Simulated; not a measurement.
# Er2B4Co6, PBE: a self-consistent calculation at fixed positions

Program: an electronic-structure code (development build), plane waves with its own PAW datasets. The cell is a known structure type with other elements put in, at an estimated volume. It was generated, and needn't be a real material.

## Input

Lengths are in Å, energies in eV and positions fractional. Keys for the starting density, mixing and convergence are left out.

```yaml
crystal:
  lattice:
    - [2.63236922, 4.55940217, 0.0]
    - [7.89710767, -4.55940217, 0.0]
    - [0.0, 0.0, 2.84944222]
  atoms:
    - { symbol: Er, position: [0.0, 0.0, 0.0], spin: 3.0 }
    - { symbol: Er, position: [0.5, 0.5, 0.0], spin: 3.0 }
    - { symbol: B, position: [0.0, 0.3333, 0.0] }
    - { symbol: B, position: [0.5, 0.8333, 0.0] }
    - { symbol: B, position: [0.49995, 0.16665, 0.0] }
    - { symbol: B, position: [0.99995, 0.66665, 0.0] }
    - { symbol: Co, position: [0.25, 0.25, 0.5], spin: 3.0 }
    - { symbol: Co, position: [0.75, 0.75, 0.5], spin: 3.0 }
    - { symbol: Co, position: [0.0, 0.5, 0.5], spin: 3.0 }
    - { symbol: Co, position: [0.5, 0.0, 0.5], spin: 3.0 }
    - { symbol: Co, position: [0.25, 0.75, 0.5], spin: 3.0 }
    - { symbol: Co, position: [0.75, 0.25, 0.5], spin: 3.0 }
kpoints:
  mp_grid: { grid: [4, 2, 6], shift: [0.0, 0.0, 0.0] }
magnetization:
  spin_polarized: true
scf:
  occupations: { method: cold, width: 0.0103 }
hamiltonian:
  pseudopotentials: { kind: paw }
  xc: pbe
basis:
  ecutwfc: 420
```

## Result

- Free energy: -55559.9323 eV per cell, -4629.9944 eV per atom (its zero depends on the PAW datasets)
- Energy extrapolated to zero smearing: -55559.9322 eV per cell
- Valence electrons: 158
- k-points at the start of the run: 28 (the crystal's symmetry wasn't imposed)
- Spin: collinear
- Total spin moment of the cell: about 6.8 μB

Electrons near each atom are the smooth valence density's integral over a sphere (radii in Å: Er 1.40, B 1.15, Co 1.39). The spheres may overlap, only waves up to 11 Å⁻¹ are summed, and the values aren't ionic charges. The spin moments are the program's own, from other spheres that don't overlap.

| Atom | Electrons | Spin moment, μB |
|---|---|---|
| Er 1 | 20.09 | 2.65 |
| Er 2 | 20.09 | 2.65 |
| B 3 | 3.00 | -0.02 |
| B 4 | 3.00 | -0.02 |
| B 5 | 3.00 | -0.02 |
| B 6 | 3.00 | -0.02 |
| Co 7 | 17.23 | 0.25 |
| Co 8 | 17.23 | 0.25 |
| Co 9 | 17.23 | 0.28 |
| Co 10 | 17.23 | 0.28 |
| Co 11 | 17.23 | 0.25 |
| Co 12 | 17.23 | 0.25 |

Long-wave Fourier components of the smooth valence density, as its integral over the cell times exp(-iG·r), in electrons:

| h k l | d, Å | Re | Im |
|---|---|---|---|
| 1 -1 0 | 4.559 | 1.89 | 0.00 |
| 0 2 0 | 4.559 | 1.89 | 0.00 |
| 1 1 0 | 4.559 | 1.88 | 0.00 |
| 0 0 1 | 2.849 | -40.6 | 0.00 |
| 1 -3 0 | 2.632 | 6.99 | 0.00 |
| 2 0 0 | 2.632 | 6.97 | 0.00 |
| 1 3 0 | 2.632 | 6.99 | 0.00 |
| 1 -1 1 | 2.416 | 44.9 | 0.00 |
| 1 -1 -1 | 2.416 | 44.9 | 0.00 |
| 0 2 1 | 2.416 | 44.9 | 0.00 |
| 0 2 -1 | 2.416 | 44.9 | 0.00 |
| 1 1 1 | 2.416 | 44.9 | 0.00 |
| 1 1 -1 | 2.416 | 44.9 | 0.00 |
| 2 -2 0 | 2.280 | 85.2 | 0.00 |

This state isn't known to be the ground state. An open f shell has many self-consistent states, and a run often ends in a higher one.
